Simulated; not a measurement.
# Si4Re4La2, PBE: a self-consistent calculation at fixed positions

Program: an electronic-structure code (development build), plane waves with its own PAW datasets. The cell matches entry 1530561 of the Crystallography Open Database, at 0.983 times its volume per atom.

## Input

Lengths are in Å, energies in eV and positions fractional. Keys for the starting density, mixing and convergence are left out.

```yaml
crystal:
  lattice:
    - [0.0, 4.092393, 0.0]
    - [4.181876, 0.0, 0.0]
    - [2.090938, 2.046196, -10.385093]
  atoms:
    - { symbol: Si, position: [0.606, 0.356, 0.288] }
    - { symbol: Si, position: [0.394, 0.644, 0.712] }
    - { symbol: Re, position: [0.9629, 0.7129, 0.5742] }
    - { symbol: Re, position: [0.0371, 0.2871, 0.4258] }
    - { symbol: Re, position: [0.4619, 0.2119, 0.5762] }
    - { symbol: Re, position: [0.5381, 0.7881, 0.4238] }
    - { symbol: La, position: [0.165, 0.915, 0.17] }
    - { symbol: La, position: [0.835, 0.085, 0.83] }
    - { symbol: Si, position: [0.716, 0.466, 0.068] }
    - { symbol: Si, position: [0.284, 0.534, 0.932] }
kpoints:
  mp_grid: { grid: [5, 5, 2], shift: [0.0, 0.0, 0.5] }
magnetization:
  spin_polarized: false
scf:
  occupations: { method: fermi_dirac }
  lower_state_search: "off"
hamiltonian:
  pseudopotentials: { kind: paw }
  xc: pbe
basis:
  ecutwfc: 420
```

## Result

- Free energy: -58520.7075 eV per cell, -5852.0708 eV per atom (its zero depends on the PAW datasets)
- Energy extrapolated to zero smearing: -58520.6344 eV per cell
- Valence electrons: 98
- k-points at the start of the run: 25
- Spin: not polarised

Electrons near each atom are the smooth valence density's integral over a sphere (radii in Å: Si 1.40, Re 1.40, La 1.40). The spheres may overlap, only waves up to 11 Å⁻¹ are summed, and the values aren't ionic charges.

| Atom | Electrons |
|---|---|
| Si 1 | 3.98 |
| Si 2 | 3.98 |
| Re 3 | 14.03 |
| Re 4 | 14.03 |
| Re 5 | 14.02 |
| Re 6 | 14.02 |
| La 7 | 8.31 |
| La 8 | 8.31 |
| Si 9 | 3.55 |
| Si 10 | 3.55 |

Long-wave Fourier components of the smooth valence density, as its integral over the cell times exp(-iG·r), in electrons:

| h k l | d, Å | Re | Im |
|---|---|---|---|
| 0 0 1 | 10.385 | -36.1 | 0.00 |
| 0 0 2 | 5.192 | 19.0 | 0.00 |
| 0 1 0 | 4.100 | 4.30 | 0.00 |
| 0 1 1 | 4.100 | 4.30 | 0.00 |
| 1 0 0 | 4.015 | 2.17 | 0.00 |
| 1 0 1 | 4.015 | -2.17 | 0.00 |
| 0 1 2 | 3.580 | -0.22 | 0.00 |
| 0 1 -1 | 3.580 | -0.22 | 0.00 |
| 1 0 2 | 3.523 | -6.69 | 0.00 |
| 1 0 -1 | 3.523 | 6.69 | 0.00 |
| 0 0 3 | 3.462 | -12.9 | 0.00 |
| 0 1 3 | 2.947 | -7.25 | 0.00 |
| 0 1 -2 | 2.947 | -7.25 | 0.00 |
| 1 0 3 | 2.915 | -4.09 | 0.00 |

This state isn't known to be the ground state.
